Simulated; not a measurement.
# Ho2Si4Ru2, PBE: a self-consistent calculation at fixed positions

Program: an electronic-structure code (development build), plane waves with its own PAW datasets. The cell is a known structure type with other elements put in, then strained and with its atoms displaced. It was generated, and needn't be a real material.

## Input

Lengths are in Å, energies in eV and positions fractional. Keys for the starting density, mixing and convergence are left out.

```yaml
crystal:
  lattice:
    - [4.064256, -0.041124, -0.010016]
    - [2.11607, -8.272747, -0.119167]
    - [0.009919, -0.055387, -3.992243]
  atoms:
    - { symbol: Ho, position: [0.080733, 0.786274, 0.750658] }
    - { symbol: Ho, position: [0.892956, 0.228897, 0.246902] }
    - { symbol: Si, position: [0.267431, 0.489519, 0.245874] }
    - { symbol: Si, position: [0.725176, 0.520096, 0.737346] }
    - { symbol: Si, position: [0.458017, 0.068055, 0.760265] }
    - { symbol: Si, position: [0.526633, 0.91465, 0.262169] }
    - { symbol: Ru, position: [0.678701, 0.644969, 0.239773] }
    - { symbol: Ru, position: [0.336421, 0.364881, 0.721801] }
kpoints:
  mp_grid: { grid: [5, 3, 5], shift: [0.0, 0.5, 0.0] }
magnetization:
  spin_polarized: false
scf:
  occupations: { method: fermi_dirac }
  lower_state_search: "off"
hamiltonian:
  pseudopotentials: { kind: paw }
  xc: pbe
basis:
  ecutwfc: 420
```

## Result

- Free energy: -36938.8422 eV per cell, -4617.3553 eV per atom (its zero depends on the PAW datasets)
- Energy extrapolated to zero smearing: -36938.1647 eV per cell
- Valence electrons: 90
- k-points at the start of the run: 38
- Spin: not polarised

Electrons near each atom are the smooth valence density's integral over a sphere (radii in Å: Ho 1.40, Si 1.40, Ru 1.40). The spheres may overlap, only waves up to 11 Å⁻¹ are summed, and the values aren't ionic charges.

| Atom | Electrons |
|---|---|
| Ho 1 | 19.04 |
| Ho 2 | 19.01 |
| Si 3 | 4.28 |
| Si 4 | 4.23 |
| Si 5 | 3.56 |
| Si 6 | 3.78 |
| Ru 7 | 15.90 |
| Ru 8 | 15.80 |

Long-wave Fourier components of the smooth valence density, as its integral over the cell times exp(-iG·r), in electrons:

| h k l | d, Å | Re | Im |
|---|---|---|---|
| 0 1 0 | 8.248 | -12.7 | 0.80 |
| 0 2 0 | 4.124 | -28.5 | 3.22 |
| 0 0 1 | 3.991 | -1.12 | -0.16 |
| 1 1 0 | 3.964 | 9.67 | 1.10 |
| 1 0 0 | 3.927 | 10.7 | 2.53 |
| 0 1 1 | 3.632 | -10.4 | 2.83 |
| 0 1 -1 | 3.554 | 12.4 | 0.60 |
| 1 2 0 | 3.300 | 1.33 | -2.35 |
| 1 -1 0 | 3.237 | 7.73 | -1.76 |
| 0 2 1 | 2.909 | -25.9 | -0.17 |
| 0 2 -1 | 2.829 | 24.8 | -4.53 |
| 1 1 1 | 2.828 | -33.7 | -1.42 |
| 1 0 -1 | 2.802 | -27.9 | 1.45 |
| 1 1 -1 | 2.797 | 34.3 | -2.76 |

This state isn't known to be the ground state.
